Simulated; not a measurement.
# DyO6C3H3, BLYP: a self-consistent calculation at fixed positions

Program: an electronic-structure code (development build), plane waves with its own PAW datasets. The cell comes from a database entry, at a slightly scaled volume.

## Input

Lengths are in Å, energies in eV and positions fractional. Keys for the starting density, mixing and convergence are left out.

```yaml
crystal:
  lattice:
    - [5.260235, 3.036996, 1.334643]
    - [-5.260235, 3.036996, 1.334643]
    - [0.0, -6.074001, 1.334643]
  atoms:
    - { symbol: Dy, position: [0.06803, 0.06803, 0.06803] }
    - { symbol: O, position: [0.1817, 0.1818, 0.785] }
    - { symbol: O, position: [0.785, 0.1817, 0.1818] }
    - { symbol: O, position: [0.1818, 0.785, 0.1817] }
    - { symbol: O, position: [0.4791, 0.4792, 0.7302] }
    - { symbol: O, position: [0.7302, 0.4791, 0.4792] }
    - { symbol: O, position: [0.4792, 0.7302, 0.4791] }
    - { symbol: C, position: [0.4575, 0.4574, 0.9191] }
    - { symbol: C, position: [0.9191, 0.4575, 0.4574] }
    - { symbol: C, position: [0.4574, 0.9191, 0.4575] }
    - { symbol: H, position: [0.693896, 0.693796, 0.213875] }
    - { symbol: H, position: [0.213875, 0.693896, 0.693796] }
    - { symbol: H, position: [0.693796, 0.213875, 0.693896] }
kpoints:
  mp_grid: { grid: [5, 5, 5], shift: [0.0, 0.0, 0.0] }
magnetization:
  spin_polarized: false
scf:
  occupations: { method: fermi_dirac }
  lower_state_search: "off"
hamiltonian:
  pseudopotentials: { kind: paw }
  xc: blyp
basis:
  ecutwfc: 420
```

## Result

- Free energy: -14845.8468 eV per cell, -1141.9882 eV per atom (its zero depends on the PAW datasets)
- Energy extrapolated to zero smearing: -14845.6528 eV per cell
- Valence electrons: 71
- k-points at the start of the run: 23
- Spin: not polarised

Electrons near each atom are the smooth valence density's integral over a sphere (radii in Å: Dy 1.40, O 0.95, C 1.06, H 0.66). The spheres may overlap, only waves up to 11 Å⁻¹ are summed, and the values aren't ionic charges.

| Atom | Electrons |
|---|---|
| Dy 1 | 17.66 |
| O 2 | 5.96 |
| O 3 | 5.96 |
| O 4 | 5.96 |
| O 5 | 5.93 |
| O 6 | 5.93 |
| O 7 | 5.93 |
| C 8 | 5.46 |
| C 9 | 5.46 |
| C 10 | 5.46 |
| H 11 | 0.89 |
| H 12 | 0.89 |
| H 13 | 0.89 |

Long-wave Fourier components of the smooth valence density, as its integral over the cell times exp(-iG·r), in electrons:

| h k l | d, Å | Re | Im |
|---|---|---|---|
| 0 1 -1 | 5.260 | 14.9 | 0.00 |
| 1 0 -1 | 5.260 | 14.9 | 0.00 |
| 1 -1 0 | 5.260 | 14.9 | 0.00 |
| 0 1 0 | 3.666 | 4.66 | -5.85 |
| 1 0 0 | 3.666 | 4.66 | -5.85 |
| 0 0 1 | 3.666 | 4.66 | -5.85 |
| 1 1 -2 | 3.037 | -0.85 | -0.84 |
| 1 -2 1 | 3.037 | -0.85 | -0.84 |
| 2 -1 -1 | 3.037 | -0.85 | 0.84 |
| 1 1 -1 | 3.007 | 15.4 | 10.1 |
| 1 -1 1 | 3.007 | 15.4 | 10.1 |
| 1 -1 -1 | 3.007 | 15.4 | -10.1 |
| 0 2 -2 | 2.630 | 20.4 | 0.01 |
| 2 0 -2 | 2.630 | 20.4 | -0.01 |

This state isn't known to be the ground state.
